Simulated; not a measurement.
# Ca2Ir2O6, PBE with spin-orbit coupling: a self-consistent calculation at fixed positions

Program: an electronic-structure code (development build), plane waves with its own PAW datasets. The cell is strained, with displaced atoms. It was generated, and needn't be a real material.

## Input

Lengths are in Å, energies in eV and positions fractional. Keys for the starting density, mixing and convergence are left out.

```yaml
crystal:
  lattice:
    - [3.171973, 0.067492, 0.001991]
    - [1.479655, -5.050106, 0.036579]
    - [-0.004633, 0.052563, -7.465007]
  atoms:
    - { symbol: Ca, position: [0.251774, 0.521262, 0.758049] }
    - { symbol: Ca, position: [0.758705, 0.496089, 0.2521] }
    - { symbol: Ir, position: [0.991663, 0.012493, 0.00572] }
    - { symbol: Ir, position: [0.009492, 0.012685, 0.498364] }
    - { symbol: O, position: [0.932378, 0.148724, 0.756469] }
    - { symbol: O, position: [0.073909, 0.836159, 0.238924] }
    - { symbol: O, position: [0.655201, 0.758409, 0.929897] }
    - { symbol: O, position: [0.353624, 0.248036, 0.458129] }
    - { symbol: O, position: [0.362163, 0.272364, 0.050796] }
    - { symbol: O, position: [0.605415, 0.73056, 0.54644] }
kpoints:
  mp_grid: { grid: [6, 4, 3], shift: [0.5, 0.0, 0.0] }
magnetization:
  noncollinear: true
  spin_orbit: true
scf:
  occupations: { method: fermi_dirac }
hamiltonian:
  pseudopotentials: { kind: paw_fr }
  xc: pbe
basis:
  ecutwfc: 420
```

## Result

- Free energy: -30974.1153 eV per cell, -3097.4115 eV per atom (its zero depends on the PAW datasets)
- Energy extrapolated to zero smearing: -30974.0279 eV per cell
- Valence electrons: 90
- k-points at the start of the run: 36
- Spin: spinor wavefunctions, with every site's spin moment under 0.01 μB

Electrons near each atom are the smooth valence density's integral over a sphere (radii in Å: Ca 1.40, Ir 1.40, O 0.95). The spheres may overlap, only waves up to 11 Å⁻¹ are summed, and the values aren't ionic charges.

| Atom | Electrons |
|---|---|
| Ca 1 | 8.58 |
| Ca 2 | 8.59 |
| Ir 3 | 16.25 |
| Ir 4 | 16.17 |
| O 5 | 5.69 |
| O 6 | 5.69 |
| O 7 | 5.67 |
| O 8 | 5.72 |
| O 9 | 5.66 |
| O 10 | 5.62 |

Long-wave Fourier components of the smooth valence density, as its integral over the cell times exp(-iG·r), in electrons:

| h k l | d, Å | Re | Im |
|---|---|---|---|
| 0 0 1 | 7.464 | 0.55 | 0.12 |
| 0 1 0 | 5.080 | 16.8 | -0.97 |
| 0 1 -1 | 4.228 | -0.63 | 0.00 |
| 0 1 1 | 4.173 | 0.91 | 0.11 |
| 0 0 2 | 3.732 | 15.7 | 0.58 |
| 1 0 0 | 3.063 | 16.5 | -0.72 |
| 0 1 -2 | 3.028 | 25.8 | -2.80 |
| 1 1 0 | 2.990 | 15.0 | -1.61 |
| 0 1 2 | 2.988 | 24.1 | -3.64 |
| 1 0 1 | 2.836 | 4.23 | 0.30 |
| 1 0 -1 | 2.831 | -1.50 | 2.67 |
| 1 1 -1 | 2.781 | 2.45 | 3.32 |
| 1 1 1 | 2.770 | -2.61 | 3.71 |
| 0 2 0 | 2.540 | 7.03 | -3.46 |

This state isn't known to be the ground state.
